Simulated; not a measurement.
# N2F6H6Ga2V, r2SCAN: a self-consistent calculation at fixed positions

Program: an electronic-structure code (development build), plane waves with its own PAW datasets. The cell is a crystal's, with a point defect. It was generated, and needn't be a real material.

## Input

Lengths are in Å, energies in eV and positions fractional. Keys for the starting density, mixing and convergence are left out.

```yaml
crystal:
  lattice:
    - [-5.595275, -0.097999, 0.004826]
    - [-0.097999, -5.59641, 0.19229]
    - [0.044628, 2.624029, 4.853077]
  atoms:
    - { symbol: "N", position: [0.773153, 0.337281, 0.184923] }
    - { symbol: "N", position: [0.230645, 0.842173, 0.182494] }
    - { symbol: F, position: [0.722473, 0.953686, 0.416204] }
    - { symbol: F, position: [0.277231, 0.453729, 0.414331] }
    - { symbol: F, position: [0.497279, 0.408502, 0.820126] }
    - { symbol: F, position: [0.497371, 0.909774, 0.821226] }
    - { symbol: H, position: [0.72123, 0.533854, 0.264796] }
    - { symbol: H, position: [0.274243, 0.728177, 0.26949] }
    - { symbol: H, position: [0.286657, 0.046975, 0.272093] }
    - { symbol: H, position: [0.718442, 0.223638, 0.2659] }
    - { symbol: Ga, position: [0.744677, 0.146926, 0.804842] }
    - { symbol: Ga, position: [0.254202, 0.653349, 0.809429] }
    - { symbol: H, position: [0.934388, 0.371327, 0.231679] }
    - { symbol: H, position: [0.062672, 0.859843, 0.235202] }
    - { symbol: F, position: [0.999007, 0.387539, 0.775447] }
    - { symbol: F, position: [0.999963, 0.879451, 0.774447] }
    - { symbol: V, position: [0.781906, 0.595054, 0.665611], spin: 2.0 }
kpoints:
  mp_grid: { grid: [3, 4, 4], shift: [0.0, 0.0, 0.0] }
magnetization:
  spin_polarized: true
scf:
  occupations: { method: fermi_dirac }
hamiltonian:
  pseudopotentials: { kind: paw }
  xc: r2scan
basis:
  ecutwfc: 500
```

## Result

- Free energy: -16223.9504 eV per cell, -954.3500 eV per atom (its zero depends on the PAW datasets)
- Energy extrapolated to zero smearing: -16223.9274 eV per cell
- Valence electrons: 97
- k-points at the start of the run: 26
- Spin: collinear
- Total spin moment of the cell: about 4.0 μB

Electrons near each atom are the smooth valence density's integral over a sphere (radii in Å: N 1.02, F 0.96, H 0.66, Ga 1.40, V 1.40). The spheres may overlap, only waves up to 11 Å⁻¹ are summed, and the values aren't ionic charges. The spin moments are the program's own, from other spheres that don't overlap.

| Atom | Electrons | Spin moment, μB |
|---|---|---|
| N 1 | 5.74 | 0.01 |
| N 2 | 5.65 | 0.00 |
| F 3 | 6.72 | 0.02 |
| F 4 | 6.72 | 0.01 |
| F 5 | 6.80 | 0.01 |
| F 6 | 6.79 | 0.02 |
| H 7 | 0.95 | 0.00 |
| H 8 | 1.03 | 0.00 |
| H 9 | 0.82 | 0.00 |
| H 10 | 1.01 | 0.00 |
| Ga 11 | 12.91 | 0.01 |
| Ga 12 | 13.02 | 0.00 |
| H 13 | 1.14 | 0.00 |
| H 14 | 1.04 | 0.00 |
| F 15 | 6.82 | 0.04 |
| F 16 | 6.85 | 0.04 |
| V 17 | 12.65 | 2.38 |

Long-wave Fourier components of the smooth valence density, as its integral over the cell times exp(-iG·r), in electrons:

| h k l | d, Å | Re | Im |
|---|---|---|---|
| 1 0 0 | 5.593 | 1.34 | 10.8 |
| 0 1 0 | 5.013 | -8.73 | 6.49 |
| 0 0 1 | 4.940 | 1.91 | 34.9 |
| 0 1 -1 | 4.723 | 9.97 | 4.70 |
| 1 1 0 | 3.792 | 13.3 | 11.0 |
| 1 0 -1 | 3.703 | 5.99 | -6.65 |
| 1 0 1 | 3.703 | -10.2 | -3.60 |
| 1 -1 0 | 3.676 | -17.1 | 8.18 |
| 1 1 -1 | 3.662 | 19.2 | -7.13 |
| 1 -1 1 | 3.557 | -15.1 | -9.08 |
| 0 1 1 | 2.927 | -0.94 | -7.83 |
| 2 0 0 | 2.796 | -21.3 | 3.71 |
| 0 2 -1 | 2.792 | -22.0 | 0.50 |
| 0 1 -2 | 2.754 | -0.37 | -7.60 |

This state isn't known to be the ground state.
